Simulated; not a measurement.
# O4PbBa2, PBE: a self-consistent calculation at fixed positions

Program: an electronic-structure code (development build), plane waves with its own PAW datasets. The cell matches entry 2020363 of the Crystallography Open Database, at 1.042 times its volume per atom.

## Input

Lengths are in Å, energies in eV and positions fractional. Keys for the starting density, mixing and convergence are left out.

```yaml
crystal:
  lattice:
    - [0.0, 4.35657, 0.0]
    - [4.35657, 0.0, 0.0]
    - [2.178285, 2.178285, -6.706725]
  atoms:
    - { symbol: O, position: [0.5, 0.0, 0.0] }
    - { symbol: O, position: [0.0, 0.5, 0.0] }
    - { symbol: Pb, position: [0.0, 0.0, 0.0] }
    - { symbol: Ba, position: [0.3554, 0.3554, 0.2892] }
    - { symbol: Ba, position: [0.6446, 0.6446, 0.7108] }
    - { symbol: O, position: [0.1619, 0.1619, 0.6762] }
    - { symbol: O, position: [0.8381, 0.8381, 0.3238] }
kpoints:
  mp_grid: { grid: [4, 4, 3], shift: [0.0, 0.0, 0.0] }
magnetization:
  spin_polarized: false
scf:
  occupations: { method: fermi_dirac }
  lower_state_search: "off"
hamiltonian:
  pseudopotentials: { kind: paw }
  xc: pbe
basis:
  ecutwfc: 420
```

## Result

- Free energy: -26079.1583 eV per cell, -3725.5940 eV per atom (its zero depends on the PAW datasets)
- Energy extrapolated to zero smearing: -26079.1581 eV per cell
- Valence electrons: 58
- k-points at the start of the run: 17
- Spin: not polarised

Electrons near each atom are the smooth valence density's integral over a sphere (radii in Å: O 0.95, Pb 1.40, Ba 1.40). The spheres may overlap, only waves up to 11 Å⁻¹ are summed, and the values aren't ionic charges.

| Atom | Electrons |
|---|---|
| O 1 | 5.65 |
| O 2 | 5.65 |
| Pb 3 | 12.23 |
| Ba 4 | 7.37 |
| Ba 5 | 7.37 |
| O 6 | 5.57 |
| O 7 | 5.57 |

Long-wave Fourier components of the smooth valence density, as its integral over the cell times exp(-iG·r), in electrons:

| h k l | d, Å | Re | Im |
|---|---|---|---|
| 0 0 1 | 6.707 | 14.6 | 0.00 |
| 0 1 0 | 4.144 | 8.50 | 0.00 |
| 0 1 1 | 4.144 | 8.50 | 0.00 |
| 1 0 0 | 4.144 | 8.50 | 0.00 |
| 1 0 1 | 4.144 | 8.50 | 0.00 |
| 0 0 2 | 3.353 | 4.66 | 0.00 |
| 0 1 2 | 3.120 | 5.11 | 0.00 |
| 0 1 -1 | 3.120 | 5.11 | 0.00 |
| 1 0 2 | 3.120 | 5.11 | 0.00 |
| 1 0 -1 | 3.120 | 5.11 | 0.00 |
| 1 1 1 | 3.081 | 14.9 | 0.00 |
| 1 -1 0 | 3.081 | 14.9 | 0.00 |
| 1 1 0 | 2.799 | -7.15 | 0.00 |
| 1 1 2 | 2.799 | -7.15 | 0.00 |

This state isn't known to be the ground state.
